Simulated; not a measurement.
# CuN2Br2, r2SCAN: a self-consistent calculation at fixed positions

Program: an electronic-structure code (development build), plane waves with its own PAW datasets. The cell is a known structure type with other elements put in, at an estimated volume. It was generated, and needn't be a real material.

## Input

Lengths are in Å, energies in eV and positions fractional. Keys for the starting density, mixing and convergence are left out.

```yaml
crystal:
  lattice:
    - [4.10988899, 4.10988899, 0.0]
    - [4.10988899, -4.10988899, 0.0]
    - [0.0, 0.0, -3.97048951]
  atoms:
    - { symbol: Cu, position: [0.0, 0.0, 0.0] }
    - { symbol: "N", position: [0.25, 0.75, 0.0] }
    - { symbol: "N", position: [0.75, 0.25, 0.0] }
    - { symbol: Br, position: [0.233, 0.233, 0.5] }
    - { symbol: Br, position: [0.767, 0.767, 0.5] }
kpoints:
  mp_grid: { grid: [3, 3, 5], shift: [0.0, 0.0, 0.5] }
magnetization:
  spin_polarized: false
scf:
  occupations: { method: fermi_dirac }
  lower_state_search: "off"
hamiltonian:
  pseudopotentials: { kind: paw }
  xc: r2scan
basis:
  ecutwfc: 500
```

## Result

- Free energy: -12974.2334 eV per cell, -2594.8467 eV per atom (its zero depends on the PAW datasets)
- Energy extrapolated to zero smearing: -12974.0265 eV per cell
- Valence electrons: 43
- k-points at the start of the run: 12
- Spin: not polarised

Electrons near each atom are the smooth valence density's integral over a sphere (radii in Å: Cu 1.40, N 1.02, Br 1.40). The spheres may overlap, only waves up to 11 Å⁻¹ are summed, and the values aren't ionic charges.

| Atom | Electrons |
|---|---|
| Cu 1 | 18.28 |
| N 2 | 4.13 |
| N 3 | 4.13 |
| Br 4 | 5.83 |
| Br 5 | 5.83 |

Long-wave Fourier components of the smooth valence density, as its integral over the cell times exp(-iG·r), in electrons:

| h k l | d, Å | Re | Im |
|---|---|---|---|
| 0 1 0 | 5.812 | 18.5 | 0.00 |
| 1 0 0 | 5.812 | 18.5 | 0.00 |
| 1 1 0 | 4.110 | 15.5 | 0.00 |
| 1 -1 0 | 4.110 | 16.8 | 0.00 |
| 0 0 1 | 3.970 | 15.3 | 0.00 |
| 0 1 1 | 3.279 | 14.2 | 0.00 |
| 0 1 -1 | 3.279 | 14.2 | 0.00 |
| 1 0 1 | 3.279 | 14.2 | 0.00 |
| 1 0 -1 | 3.279 | 14.2 | 0.00 |
| 0 2 0 | 2.906 | 3.06 | 0.00 |
| 2 0 0 | 2.906 | 3.06 | 0.00 |
| 1 1 1 | 2.856 | 25.2 | 0.00 |
| 1 1 -1 | 2.856 | 25.2 | 0.00 |
| 1 -1 1 | 2.856 | 3.07 | 0.00 |

This state isn't known to be the ground state.
